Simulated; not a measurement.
# K2F6RhNa, PBE: a self-consistent calculation at fixed positions

Program: an electronic-structure code (development build), plane waves with its own PAW datasets. The cell is strained, with displaced atoms. It was generated, and needn't be a real material.

## Input

Lengths are in Å, energies in eV and positions fractional. Keys for the starting density, mixing and convergence are left out.

```yaml
crystal:
  lattice:
    - [0.044849, 4.262544, 4.310552]
    - [4.204081, 0.102336, 4.253065]
    - [4.410607, 4.411582, -0.10419]
  atoms:
    - { symbol: K, position: [0.238339, 0.228531, 0.285976] }
    - { symbol: K, position: [0.747166, 0.782985, 0.726252] }
    - { symbol: F, position: [0.803151, 0.253905, 0.224807] }
    - { symbol: F, position: [0.221469, 0.745383, 0.253111] }
    - { symbol: F, position: [0.24945, 0.766592, 0.765631] }
    - { symbol: F, position: [0.783733, 0.234087, 0.746365] }
    - { symbol: F, position: [0.241002, 0.244424, 0.738442] }
    - { symbol: F, position: [0.803553, 0.749099, 0.214803] }
    - { symbol: Rh, position: [0.995354, 0.002089, 0.99964] }
    - { symbol: Na, position: [0.497434, 0.501627, 0.489037] }
kpoints:
  mp_grid: { grid: [4, 4, 4], shift: [0.0, 0.0, 0.0] }
magnetization:
  spin_polarized: false
scf:
  occupations: { method: fermi_dirac, width: 0.0752 }
  lower_state_search: "off"
hamiltonian:
  pseudopotentials: { kind: paw }
  xc: pbe
basis:
  ecutwfc: 420
```

## Result

- Free energy: -15821.7982 eV per cell, -1582.1798 eV per atom (its zero depends on the PAW datasets)
- Energy extrapolated to zero smearing: -15821.7982 eV per cell
- Valence electrons: 86
- k-points at the start of the run: 36
- Spin: not polarised

Electrons near each atom are the smooth valence density's integral over a sphere (radii in Å: K 1.40, F 0.96, Rh 1.40, Na 1.40). The spheres may overlap, only waves up to 11 Å⁻¹ are summed, and the values aren't ionic charges.

| Atom | Electrons |
|---|---|
| K 1 | 7.81 |
| K 2 | 7.80 |
| F 3 | 6.68 |
| F 4 | 6.68 |
| F 5 | 6.68 |
| F 6 | 6.69 |
| F 7 | 6.67 |
| F 8 | 6.71 |
| Rh 9 | 16.39 |
| Na 10 | 8.43 |

Long-wave Fourier components of the smooth valence density, as its integral over the cell times exp(-iG·r), in electrons:

| h k l | d, Å | Re | Im |
|---|---|---|---|
| 0 0 1 | 5.144 | 5.98 | -0.19 |
| 1 1 1 | 4.982 | 9.55 | -0.24 |
| 1 0 0 | 4.910 | 13.7 | -0.51 |
| 0 1 0 | 4.824 | 9.47 | -0.23 |
| 1 1 0 | 4.332 | 20.3 | -0.64 |
| 1 0 1 | 4.280 | 20.3 | -0.47 |
| 0 1 1 | 4.277 | 20.2 | 4.62 |
| 1 1 2 | 3.118 | 16.7 | 3.76 |
| 1 0 -1 | 3.101 | 17.7 | 5.77 |
| 0 1 -1 | 3.059 | 15.9 | -1.02 |
| 2 1 1 | 3.031 | 16.7 | -1.78 |
| 1 2 1 | 2.989 | 16.4 | 3.45 |
| 1 -1 0 | 2.941 | 16.1 | 1.65 |
| 1 1 -1 | 2.655 | 4.44 | 0.72 |

This state isn't known to be the ground state.
